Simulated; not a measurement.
# Zr4Pd4, PBE: a self-consistent calculation at fixed positions

Program: an electronic-structure code (development build), plane waves with its own PAW datasets. The cell is a known structure type with other elements put in, at an estimated volume. It was generated, and needn't be a real material.

## Input

Lengths are in Å, energies in eV and positions fractional. Keys for the starting density, mixing and convergence are left out.

```yaml
crystal:
  lattice:
    - [6.673124, 0.0, 0.0]
    - [0.0, 4.438684, 0.0]
    - [0.0, 0.0, 5.414993]
  atoms:
    - { symbol: Zr, position: [0.18, 0.25, 0.12] }
    - { symbol: Zr, position: [0.32, 0.75, 0.62] }
    - { symbol: Zr, position: [0.68, 0.25, 0.38] }
    - { symbol: Zr, position: [0.82, 0.75, 0.88] }
    - { symbol: Pd, position: [0.032, 0.25, 0.61] }
    - { symbol: Pd, position: [0.468, 0.75, 0.11] }
    - { symbol: Pd, position: [0.532, 0.25, 0.89] }
    - { symbol: Pd, position: [0.968, 0.75, 0.39] }
kpoints:
  mp_grid: { grid: [3, 4, 4], shift: [0.0, 0.5, 0.0] }
magnetization:
  spin_polarized: false
scf:
  occupations: { method: gaussian, width: 0.0321 }
  lower_state_search: "off"
hamiltonian:
  pseudopotentials: { kind: paw }
  xc: pbe
basis:
  ecutwfc: 420
```

## Result

- Free energy: -44630.8521 eV per cell, -5578.8565 eV per atom (its zero depends on the PAW datasets)
- Energy extrapolated to zero smearing: -44630.8498 eV per cell
- Valence electrons: 120
- k-points at the start of the run: 12
- Spin: not polarised

Electrons near each atom are the smooth valence density's integral over a sphere (radii in Å: Zr 1.40, Pd 1.40). The spheres may overlap, only waves up to 11 Å⁻¹ are summed, and the values aren't ionic charges.

| Atom | Electrons |
|---|---|
| Zr 1 | 9.91 |
| Zr 2 | 9.91 |
| Zr 3 | 9.91 |
| Zr 4 | 9.91 |
| Pd 5 | 17.54 |
| Pd 6 | 17.54 |
| Pd 7 | 17.54 |
| Pd 8 | 17.54 |

Long-wave Fourier components of the smooth valence density, as the integral over the cell of the density times exp(-iG·r), in electrons:

| h k l | d, Å | Re | Im |
|---|---|---|---|
| 1 0 1 | 4.205 | -33.2 | 0.00 |
| 1 0 -1 | 4.205 | -33.2 | 0.00 |
| 0 1 1 | 3.433 | 14.2 | 0.00 |
| 0 1 -1 | 3.433 | -14.2 | 0.00 |
| 2 0 0 | 3.337 | 29.5 | 0.00 |
| 1 1 1 | 3.053 | -8.48 | 0.00 |
| 1 1 -1 | 3.053 | -8.48 | 0.00 |
| 1 -1 1 | 3.053 | 8.48 | 0.00 |
| 1 -1 -1 | 3.053 | 8.48 | 0.00 |
| 2 0 1 | 2.841 | -0.51 | 0.00 |
| 2 0 -1 | 2.841 | 0.51 | 0.00 |
| 0 0 2 | 2.708 | 9.20 | 0.00 |
| 2 1 0 | 2.667 | -31.8 | 0.00 |
| 2 -1 0 | 2.667 | 31.8 | 0.00 |

This state isn't known to be the ground state.
